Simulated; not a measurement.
# N3Ca3BPr5Zn5, PBE: a self-consistent calculation at fixed positions

Program: an electronic-structure code (development build), plane waves with its own PAW datasets. The cell is a stack of two films. It was generated, and needn't be a real material.

## Input

Lengths are in Å, energies in eV and positions fractional. Keys for the starting density, mixing and convergence are left out.

```yaml
crystal:
  lattice:
    - [3.588526, 0.073822, 0.039054]
    - [-0.073822, -3.674178, -0.076687]
    - [0.298841, 0.586798, 28.350303]
  atoms:
    - { symbol: "N", position: [0.168886, 0.357622, 0.128688] }
    - { symbol: "N", position: [0.175909, 0.331725, 0.224947] }
    - { symbol: Ca, position: [0.68969, 0.853737, 0.115883] }
    - { symbol: Ca, position: [0.674377, 0.835855, 0.23971] }
    - { symbol: "N", position: [0.727962, 0.836089, 0.033958] }
    - { symbol: Ca, position: [0.186873, 0.345742, 0.038281] }
    - { symbol: B, position: [0.128065, 0.346784, 0.18162] }
    - { symbol: Pr, position: [0.703672, 0.194246, 0.403405] }
    - { symbol: Pr, position: [0.740869, 0.14065, 0.53392] }
    - { symbol: Pr, position: [0.688229, 0.177759, 0.670414] }
    - { symbol: Pr, position: [0.660548, 0.202243, 0.813276] }
    - { symbol: Pr, position: [0.683687, 0.200618, 0.950102] }
    - { symbol: Zn, position: [0.211854, 0.640782, 0.330393] }
    - { symbol: Zn, position: [0.171204, 0.690994, 0.465288] }
    - { symbol: Zn, position: [0.188548, 0.665209, 0.605229] }
    - { symbol: Zn, position: [0.220404, 0.661105, 0.735899] }
    - { symbol: Zn, position: [0.185413, 0.659443, 0.8804] }
kpoints:
  mp_grid: { grid: [5, 5, 1], shift: [0.0, 0.5, 0.0] }
magnetization:
  spin_polarized: false
scf:
  occupations: { method: fermi_dirac }
  lower_state_search: "off"
hamiltonian:
  pseudopotentials: { kind: paw }
  xc: pbe
basis:
  ecutwfc: 420
```

## Result

- Free energy: -58030.6637 eV per cell, -3413.5685 eV per atom (its zero depends on the PAW datasets)
- Energy extrapolated to zero smearing: -58029.4850 eV per cell
- Valence electrons: 173
- k-points at the start of the run: 13
- Spin: not polarised

Electrons near each atom are the smooth valence density's integral over a sphere (radii in Å: N 1.02, Ca 1.40, B 1.15, Pr 1.40, Zn 1.40). The spheres may overlap, only waves up to 11 Å⁻¹ are summed, and the values aren't ionic charges.

| Atom | Electrons |
|---|---|
| N 1 | 4.90 |
| N 2 | 5.18 |
| Ca 3 | 8.59 |
| Ca 4 | 8.43 |
| N 5 | 4.65 |
| Ca 6 | 8.61 |
| B 7 | 4.30 |
| Pr 8 | 10.44 |
| Pr 9 | 10.42 |
| Pr 10 | 10.46 |
| Pr 11 | 10.41 |
| Pr 12 | 10.46 |
| Zn 13 | 11.01 |
| Zn 14 | 11.26 |
| Zn 15 | 11.19 |
| Zn 16 | 11.15 |
| Zn 17 | 11.21 |

Long-wave Fourier components of the smooth valence density, as its integral over the cell times exp(-iG·r), in electrons:

| h k l | d, Å | Re | Im |
|---|---|---|---|
| 0 0 1 | 28.328 | -3.28 | 5.72 |
| 0 0 2 | 14.164 | 4.68 | -0.54 |
| 0 0 3 | 9.443 | -0.74 | -3.75 |
| 0 0 4 | 7.082 | -3.74 | 1.99 |
| 0 0 5 | 5.665 | -2.88 | -7.37 |
| 0 0 6 | 4.721 | -5.19 | -3.92 |
| 0 0 7 | 4.047 | -1.24 | -4.69 |
| 0 1 0 | 3.670 | -9.46 | 8.47 |
| 0 1 -1 | 3.658 | -1.92 | -7.93 |
| 0 1 1 | 3.620 | 3.53 | -10.7 |
| 0 1 -2 | 3.588 | 6.86 | -2.72 |
| 1 0 0 | 3.586 | 5.50 | -9.67 |
| 1 0 1 | 3.566 | -2.47 | 3.89 |
| 1 0 -1 | 3.549 | -6.31 | 8.31 |

This state isn't known to be the ground state.
